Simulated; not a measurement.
# Sc8Sb4, r2SCAN: a self-consistent calculation at fixed positions

Program: an electronic-structure code (development build), plane waves with its own PAW datasets. The cell is a slab in vacuum. It was generated, and needn't be a real material.

## Input

Lengths are in Å, energies in eV and positions fractional. Keys for the starting density, mixing and convergence are left out.

```yaml
crystal:
  lattice:
    - [4.122386, 0.0, 0.0]
    - [-0.20154, -8.906289, 0.0]
    - [0.0, 0.0, 23.51017972]
  atoms:
    - { symbol: Sc, position: [0.767336, 0.215754, 0.47930266] }
    - { symbol: Sc, position: [0.719427, 0.476472, 0.63845449] }
    - { symbol: Sc, position: [0.232901, 0.102756, 0.40346844] }
    - { symbol: Sc, position: [0.272537, 0.341743, 0.56025251] }
    - { symbol: Sc, position: [0.225538, 0.479424, 0.42909543] }
    - { symbol: Sc, position: [0.246764, 0.718908, 0.5832586] }
    - { symbol: Sc, position: [0.765126, 0.829109, 0.4578276] }
    - { symbol: Sc, position: [0.76091, 0.101652, 0.61215682] }
    - { symbol: Sb, position: [0.269997, 0.766564, 0.36854868] }
    - { symbol: Sb, position: [0.257865, 0.030621, 0.52597983] }
    - { symbol: Sb, position: [0.758431, 0.296355, 0.36154551] }
    - { symbol: Sb, position: [0.73862, 0.551562, 0.51447882] }
kpoints:
  mp_grid: { grid: [5, 2, 1], shift: [0.0, 0.5, 0.0] }
magnetization:
  spin_polarized: false
scf:
  occupations: { method: fermi_dirac, width: 0.0892 }
  lower_state_search: "off"
hamiltonian:
  pseudopotentials: { kind: paw }
  xc: r2scan
efield:
  axis: 3
  dipole_correction: true
basis:
  ecutwfc: 500
```

## Result

- Free energy: -43124.6332 eV per cell, -3593.7194 eV per atom (its zero depends on the PAW datasets)
- Energy extrapolated to zero smearing: -43124.4748 eV per cell
- Valence electrons: 148
- k-points at the start of the run: 5
- Spin: not polarised

Electrons near each atom are the smooth valence density's integral over a sphere (radii in Å: Sc 1.40, Sb 1.40). The spheres may overlap, only waves up to 11 Å⁻¹ are summed, and the values aren't ionic charges.

| Atom | Electrons |
|---|---|
| Sc 1 | 9.70 |
| Sc 2 | 9.37 |
| Sc 3 | 9.52 |
| Sc 4 | 9.62 |
| Sc 5 | 9.42 |
| Sc 6 | 9.31 |
| Sc 7 | 9.41 |
| Sc 8 | 9.33 |
| Sb 9 | 13.13 |
| Sb 10 | 13.39 |
| Sb 11 | 13.25 |
| Sb 12 | 13.41 |

Long-wave Fourier components of the smooth valence density, as the integral over the cell of the density times exp(-iG·r), in electrons:

| h k l | d, Å | Re | Im |
|---|---|---|---|
| 0 0 1 | 23.510 | -124 | -8.91 |
| 0 0 2 | 11.755 | 66.5 | 10.3 |
| 0 1 0 | 8.906 | -6.47 | -12.2 |
| 0 1 1 | 8.329 | 4.27 | 5.53 |
| 0 1 -1 | 8.329 | 3.72 | 13.8 |
| 0 0 3 | 7.837 | -9.26 | -2.75 |
| 0 1 2 | 7.099 | 0.54 | 1.63 |
| 0 1 -2 | 7.099 | 1.86 | -9.26 |
| 0 1 3 | 5.883 | -3.53 | -4.64 |
| 0 1 -3 | 5.883 | -5.49 | 2.02 |
| 0 0 4 | 5.878 | -20.4 | -8.24 |
| 0 1 4 | 4.906 | 2.24 | 2.56 |
| 0 1 -4 | 4.906 | 4.27 | 2.96 |
| 0 0 5 | 4.702 | 17.8 | 15.0 |

This state isn't known to be the ground state.
